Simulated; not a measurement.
# CsCrP2S7, PBE: a self-consistent calculation at fixed positions

Program: an electronic-structure code (development build), plane waves with its own PAW datasets. The cell matches entry 2228057 of the Crystallography Open Database, at 1.026 times its volume per atom.

## Input

Lengths are in Å, energies in eV and positions fractional. Keys for the starting density, mixing and convergence are left out.

```yaml
crystal:
  lattice:
    - [4.330285, 4.814111, 0.0]
    - [4.330285, -4.814111, 0.0]
    - [0.897162, 0.0, -6.749106]
  atoms:
    - { symbol: Cs, position: [0.89716, 0.10284, 0.0] }
    - { symbol: Cr, position: [0.48837, 0.51163, 0.5] }
    - { symbol: P, position: [0.94007, 0.66113, 0.5753] }
    - { symbol: P, position: [0.33887, 0.05993, 0.4247] }
    - { symbol: S, position: [0.67587, 0.64289, 0.7663] }
    - { symbol: S, position: [0.35711, 0.32413, 0.2337] }
    - { symbol: S, position: [0.84387, 0.52393, 0.3352] }
    - { symbol: S, position: [0.47607, 0.15613, 0.6648] }
    - { symbol: S, position: [0.17438, 0.54942, 0.7166] }
    - { symbol: S, position: [0.45058, 0.82562, 0.2834] }
    - { symbol: S, position: [0.0073, 0.9927, 0.5] }
kpoints:
  mp_grid: { grid: [3, 3, 3], shift: [0.0, 0.0, 0.5] }
magnetization:
  spin_polarized: false
scf:
  occupations: { method: fermi_dirac, width: 0.1267 }
  lower_state_search: "off"
hamiltonian:
  pseudopotentials: { kind: paw }
  xc: pbe
basis:
  ecutwfc: 420
```

## Result

- Free energy: -16879.4764 eV per cell, -1534.4979 eV per atom (its zero depends on the PAW datasets)
- Energy extrapolated to zero smearing: -16879.2592 eV per cell
- Valence electrons: 75
- k-points at the start of the run: 10
- Spin: not polarised

Electrons near each atom are the smooth valence density's integral over a sphere (radii in Å: Cs 1.40, Cr 1.40, P 1.39, S 1.32). The spheres may overlap, only waves up to 11 Å⁻¹ are summed, and the values aren't ionic charges.

| Atom | Electrons |
|---|---|
| Cs 1 | 6.69 |
| Cr 2 | 13.32 |
| P 3 | 5.51 |
| P 4 | 5.51 |
| S 5 | 5.43 |
| S 6 | 5.43 |
| S 7 | 5.42 |
| S 8 | 5.42 |
| S 9 | 5.45 |
| S 10 | 5.45 |
| S 11 | 5.47 |

Long-wave Fourier components of the smooth valence density, as its integral over the cell times exp(-iG·r), in electrons:

| h k l | d, Å | Re | Im |
|---|---|---|---|
| 0 0 1 | 6.749 | -24.2 | 0.00 |
| 0 1 0 | 6.408 | -10.6 | 0.92 |
| 1 0 0 | 6.408 | -10.6 | -0.92 |
| 0 1 1 | 4.894 | 8.82 | -8.56 |
| 1 0 1 | 4.894 | 8.82 | 8.56 |
| 1 -1 0 | 4.814 | 14.8 | -3.07 |
| 0 1 -1 | 4.434 | 13.9 | -2.09 |
| 1 0 -1 | 4.434 | 13.9 | 2.09 |
| 1 1 0 | 4.293 | 5.38 | 0.00 |
| 1 -1 1 | 3.919 | -8.85 | 9.73 |
| 1 -1 -1 | 3.919 | -8.85 | 9.73 |
| 1 1 1 | 3.860 | -10.2 | 0.00 |
| 1 1 -1 | 3.424 | 1.04 | 0.00 |
| 0 0 2 | 3.375 | 4.29 | 0.00 |

This state isn't known to be the ground state.
